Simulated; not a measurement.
# RhH3Ca2, r2SCAN: a self-consistent calculation at fixed positions

Program: an electronic-structure code (development build), plane waves with its own PAW datasets. The cell is a known structure type with other elements put in, then strained and with its atoms displaced. It was generated, and needn't be a real material.

## Input

Lengths are in Å, energies in eV and positions fractional. Keys for the starting density, mixing and convergence are left out.

```yaml
crystal:
  lattice:
    - [2.427055, 2.316885, 0.002915]
    - [2.387754, -2.275206, -0.019074]
    - [1.565189, -0.038546, -10.845511]
  atoms:
    - { symbol: Rh, position: [0.664442, 0.716845, 0.491257] }
    - { symbol: H, position: [0.160869, 0.23011, 0.506398] }
    - { symbol: H, position: [0.82556, 0.850374, 0.327574] }
    - { symbol: Ca, position: [0.308499, 0.339509, 0.271337] }
    - { symbol: Ca, position: [0.185217, 0.167794, 0.715422] }
    - { symbol: H, position: [0.753437, 0.717207, 0.658179] }
kpoints:
  mp_grid: { grid: [5, 6, 2], shift: [0.5, 0.5, 0.5] }
magnetization:
  spin_polarized: false
scf:
  occupations: { method: fermi_dirac }
  lower_state_search: "off"
hamiltonian:
  pseudopotentials: { kind: paw }
  xc: r2scan
basis:
  ecutwfc: 500
```

## Result

- Free energy: -10106.8475 eV per cell, -1684.4746 eV per atom (its zero depends on the PAW datasets)
- Energy extrapolated to zero smearing: -10106.8024 eV per cell
- Valence electrons: 40
- k-points at the start of the run: 30
- Spin: not polarised

Electrons near each atom are the smooth valence density's integral over a sphere (radii in Å: Rh 1.40, H 0.66, Ca 1.40). The spheres may overlap, only waves up to 11 Å⁻¹ are summed, and the values aren't ionic charges.

| Atom | Electrons |
|---|---|
| Rh 1 | 16.05 |
| H 2 | 0.55 |
| H 3 | 0.67 |
| Ca 4 | 8.41 |
| Ca 5 | 8.43 |
| H 6 | 0.66 |

Long-wave Fourier components of the smooth valence density, as its integral over the cell times exp(-iG·r), in electrons:

| h k l | d, Å | Re | Im |
|---|---|---|---|
| 0 0 1 | 10.840 | -21.6 | -1.04 |
| 0 0 2 | 5.420 | -0.08 | 0.23 |
| 0 0 3 | 3.613 | -4.62 | -0.89 |
| 1 0 0 | 3.336 | -4.97 | -0.24 |
| 1 0 1 | 3.278 | 5.48 | -3.56 |
| 0 1 0 | 3.275 | -2.21 | 1.75 |
| 0 1 1 | 3.233 | 2.55 | -3.76 |
| 1 0 -1 | 3.106 | 4.60 | -11.9 |
| 0 1 -1 | 3.046 | 1.29 | -14.1 |
| 1 0 2 | 2.971 | -7.05 | 15.5 |
| 0 1 2 | 2.947 | -3.74 | 16.0 |
| 1 0 -2 | 2.727 | -3.37 | 17.9 |
| 0 0 4 | 2.710 | 17.2 | 3.21 |
| 0 1 -2 | 2.679 | -0.09 | 17.9 |

This state isn't known to be the ground state.
